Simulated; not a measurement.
# Pb2LaSn2, HSE06 with spin-orbit coupling: a self-consistent calculation at fixed positions

Program: an electronic-structure code (development build), plane waves with its own PAW datasets. The cell is a known structure type with other elements put in, at an estimated volume. It was generated, and needn't be a real material.

## Input

Lengths are in Å, energies in eV and positions fractional. Keys for the starting density, mixing and convergence are left out.

```yaml
crystal:
  lattice:
    - [0.0, 4.797836, 0.0]
    - [4.797836, 0.0, 0.0]
    - [2.398918, 2.398918, -6.01881]
  atoms:
    - { symbol: Pb, position: [0.378, 0.378, 0.244] }
    - { symbol: Pb, position: [0.622, 0.622, 0.756] }
    - { symbol: La, position: [0.0, 0.0, 0.0] }
    - { symbol: Sn, position: [0.75, 0.25, 0.5] }
    - { symbol: Sn, position: [0.25, 0.75, 0.5] }
kpoints:
  mp_grid: { grid: [2, 2, 2], shift: [0, 0, 0] }
magnetization:
  noncollinear: true
  spin_orbit: true
scf:
  occupations: { method: fermi_dirac, width: 0.039 }
hamiltonian:
  pseudopotentials: { kind: paw_fr }
  xc: hse06
basis:
  ecutwfc: 420
```

## Result

The hybrid ran on the mesh above. Its free energy and density were then corrected to a 4×4×3 mesh, by adding the change that a PBE run showed between the two meshes.

- Free energy: -42146.6028 eV per cell, -8429.3206 eV per atom (its zero depends on the PAW datasets)
- Valence electrons: 67
- k-points at the start of the run: 4
- Spin: spinor wavefunctions, with every site's spin moment under 0.01 μB

Electrons near each atom are the smooth valence density's integral over a sphere (radii in Å: Pb 1.40, La 1.40, Sn 1.40). The spheres may overlap, only waves up to 11 Å⁻¹ are summed, and the values aren't ionic charges.

| Atom | Electrons |
|---|---|
| Pb 1 | 12.31 |
| Pb 2 | 12.31 |
| La 3 | 8.07 |
| Sn 4 | 12.35 |
| Sn 5 | 12.35 |

Long-wave Fourier components of the smooth valence density, as its integral over the cell times exp(-iG·r), in electrons:

| h k l | d, Å | Re | Im |
|---|---|---|---|
| 0 0 1 | 6.019 | -14.9 | 0.00 |
| 0 1 0 | 4.457 | -8.35 | 0.00 |
| 0 1 1 | 4.457 | -8.34 | 0.00 |
| 1 0 0 | 4.457 | -8.35 | 0.00 |
| 1 0 1 | 4.457 | -8.34 | 0.00 |
| 1 1 1 | 3.393 | 3.67 | 0.00 |
| 1 -1 0 | 3.393 | 3.63 | 0.00 |
| 0 1 2 | 3.078 | 14.3 | 0.00 |
| 0 1 -1 | 3.078 | 14.3 | 0.00 |
| 1 0 2 | 3.078 | 14.3 | 0.00 |
| 1 0 -1 | 3.078 | 14.3 | 0.00 |
| 0 0 2 | 3.009 | 5.13 | 0.00 |
| 1 1 0 | 2.955 | 20.4 | 0.00 |
| 1 1 2 | 2.955 | 20.4 | 0.00 |

This state isn't known to be the ground state.
